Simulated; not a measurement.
# F4P12, a composed functional: a self-consistent calculation at fixed positions

Program: an electronic-structure code (development build), plane waves with its own PAW datasets. The cell is a known structure type with other elements put in, at an estimated volume. It was generated, and needn't be a real material.

## Input

Lengths are in Å, energies in eV and positions fractional. Keys for the starting density, mixing and convergence are left out.

```yaml
crystal:
  lattice:
    - [8.992111, 0.0, 0.0]
    - [0.0, 6.208838, 0.0]
    - [0.0, 0.0, 4.608202]
  atoms:
    - { symbol: F, position: [0.1582, 0.25, 0.379] }
    - { symbol: F, position: [0.3418, 0.75, 0.879] }
    - { symbol: F, position: [0.6582, 0.25, 0.121] }
    - { symbol: F, position: [0.8418, 0.75, 0.621] }
    - { symbol: P, position: [0.0422, 0.25, 0.101] }
    - { symbol: P, position: [0.4578, 0.75, 0.601] }
    - { symbol: P, position: [0.5422, 0.25, 0.399] }
    - { symbol: P, position: [0.9578, 0.75, 0.899] }
    - { symbol: P, position: [0.1517, 0.5315, 0.3634] }
    - { symbol: P, position: [0.3483, 0.4685, 0.8634] }
    - { symbol: P, position: [0.6517, 0.9685, 0.1366] }
    - { symbol: P, position: [0.8483, 0.0315, 0.6366] }
    - { symbol: P, position: [0.8483, 0.4685, 0.6366] }
    - { symbol: P, position: [0.6517, 0.5315, 0.1366] }
    - { symbol: P, position: [0.3483, 0.0315, 0.8634] }
    - { symbol: P, position: [0.1517, 0.9685, 0.3634] }
kpoints:
  mp_grid: { grid: [2, 3, 4], shift: [0.0, 0.5, 0.5] }
magnetization:
  spin_polarized: false
scf:
  occupations: { method: fermi_dirac }
  lower_state_search: "off"
hamiltonian:
  pseudopotentials: { kind: paw }
  xc: { exchange: r2scan, correlation: pbe }
basis:
  ecutwfc: 500
```

## Result

- Free energy: -12316.4781 eV per cell, -769.7799 eV per atom (its zero depends on the PAW datasets)
- Energy extrapolated to zero smearing: -12316.3403 eV per cell
- Valence electrons: 88
- k-points at the start of the run: 8
- Spin: not polarised

Electrons near each atom are the smooth valence density's integral over a sphere (radii in Å: F 0.96, P 1.39). The spheres may overlap, only waves up to 11 Å⁻¹ are summed, and the values aren't ionic charges.

| Atom | Electrons |
|---|---|
| F 1 | 7.05 |
| F 2 | 7.05 |
| F 3 | 7.05 |
| F 4 | 7.05 |
| P 5 | 5.28 |
| P 6 | 5.28 |
| P 7 | 5.28 |
| P 8 | 5.28 |
| P 9 | 4.76 |
| P 10 | 4.76 |
| P 11 | 4.76 |
| P 12 | 4.76 |
| P 13 | 4.76 |
| P 14 | 4.76 |
| P 15 | 4.76 |
| P 16 | 4.76 |

Long-wave Fourier components of the smooth valence density, as its integral over the cell times exp(-iG·r), in electrons:

| h k l | d, Å | Re | Im |
|---|---|---|---|
| 2 0 0 | 4.496 | -7.19 | 0.00 |
| 1 0 1 | 4.101 | -8.90 | 0.00 |
| 1 0 -1 | 4.101 | -8.90 | 0.00 |
| 0 1 1 | 3.700 | -18.5 | 0.00 |
| 0 1 -1 | 3.700 | 18.5 | 0.00 |
| 2 1 0 | 3.642 | -21.9 | 0.00 |
| 2 -1 0 | 3.642 | 21.9 | 0.00 |
| 1 1 1 | 3.422 | 9.61 | 0.00 |
| 1 1 -1 | 3.422 | 9.61 | 0.00 |
| 1 -1 1 | 3.422 | -9.61 | 0.00 |
| 1 -1 -1 | 3.422 | -9.61 | 0.00 |
| 2 0 1 | 3.218 | -26.5 | 0.00 |
| 2 0 -1 | 3.218 | 26.5 | 0.00 |
| 0 2 0 | 3.104 | -14.7 | 0.00 |

This state isn't known to be the ground state.
